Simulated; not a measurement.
# Co2Se2, PBE: a self-consistent calculation at fixed positions

Program: an electronic-structure code (development build), plane waves with its own PAW datasets. The cell is a known structure type with other elements put in, at an estimated volume, with no exact symmetry. It was generated, and needn't be a real material.

## Input

Lengths are in Å, energies in eV and positions fractional. Keys for the starting density, mixing and convergence are left out.

```yaml
crystal:
  lattice:
    - [1.846501, 3.226406, -0.006477]
    - [-1.862206, 3.235473, 0.002959]
    - [-0.013782, -0.002967, 5.457333]
  atoms:
    - { symbol: Co, position: [0.968096, 0.029708, 0.005326], spin: 2.96, spin_axis: [0.0, 0.0, 1.0] }
    - { symbol: Co, position: [0.939261, 0.981347, 0.538084], spin: 2.96, spin_axis: [0.86603, 0.0, 0.5] }
    - { symbol: Se, position: [0.376069, 0.238204, 0.326635] }
    - { symbol: Se, position: [0.608756, 0.70831, 0.788263] }
kpoints:
  mp_grid: { grid: [6, 6, 4], shift: [0.0, 0.5, 0.5] }
magnetization:
  noncollinear: true
  spin_orbit: false
scf:
  occupations: { method: fermi_dirac }
hamiltonian:
  pseudopotentials: { kind: paw }
  xc: pbe
basis:
  ecutwfc: 420
```

## Result

The moments were held by a constraint that the input above leaves out: spin_locking {"lock_directions": true}.

- Free energy: -21190.3105 eV per cell, -5297.5776 eV per atom (its zero depends on the PAW datasets)
- Energy extrapolated to zero smearing: -21190.2436 eV per cell
- Valence electrons: 66
- k-points at the start of the run: 72
- Spin: spinor wavefunctions
- Total spin moment of the cell: about (0.0, 0.0, 1.4) μB

Electrons near each atom are the smooth valence density's integral over a sphere (radii in Å: Co 1.39, Se 1.40). The spheres may overlap, only waves up to 11 Å⁻¹ are summed, and the values aren't ionic charges. The spin moments are the program's own, under a smooth weight round each atom that overlaps its neighbours', so an atom can show some of a neighbour's spin and they needn't add up to the total.

| Atom | Electrons | Spin moment (x, y, z), μB |
|---|---|---|
| Co 1 | 16.60 | 0.00, 0.00, 1.28 |
| Co 2 | 17.01 | 0.00, 0.00, 0.01 |
| Se 3 | 15.26 | 0.00, 0.00, 0.01 |
| Se 4 | 15.22 | 0.00, 0.00, 0.02 |

Long-wave Fourier components of the smooth valence density, as the integral over the cell of the density times exp(-iG·r), in electrons:

| h k l | d, Å | Re | Im |
|---|---|---|---|
| 0 0 1 | 5.457 | -2.74 | 4.31 |
| 1 1 0 | 3.231 | 11.3 | 3.57 |
| 0 1 0 | 3.223 | 23.6 | -1.27 |
| 1 0 0 | 3.210 | 8.00 | 6.68 |
| 1 1 -1 | 2.782 | -9.41 | -15.8 |
| 0 1 1 | 2.780 | -20.0 | 2.72 |
| 1 1 1 | 2.779 | 18.1 | -5.96 |
| 1 0 -1 | 2.773 | 16.1 | 1.83 |
| 0 1 -1 | 2.771 | 18.3 | 4.28 |
| 1 0 1 | 2.761 | -11.2 | 3.91 |
| 0 0 2 | 2.729 | 7.79 | 6.81 |
| 0 1 2 | 2.087 | 23.5 | -8.78 |
| 1 1 -2 | 2.086 | 22.8 | 19.0 |
| 1 0 -2 | 2.084 | 22.5 | 16.5 |
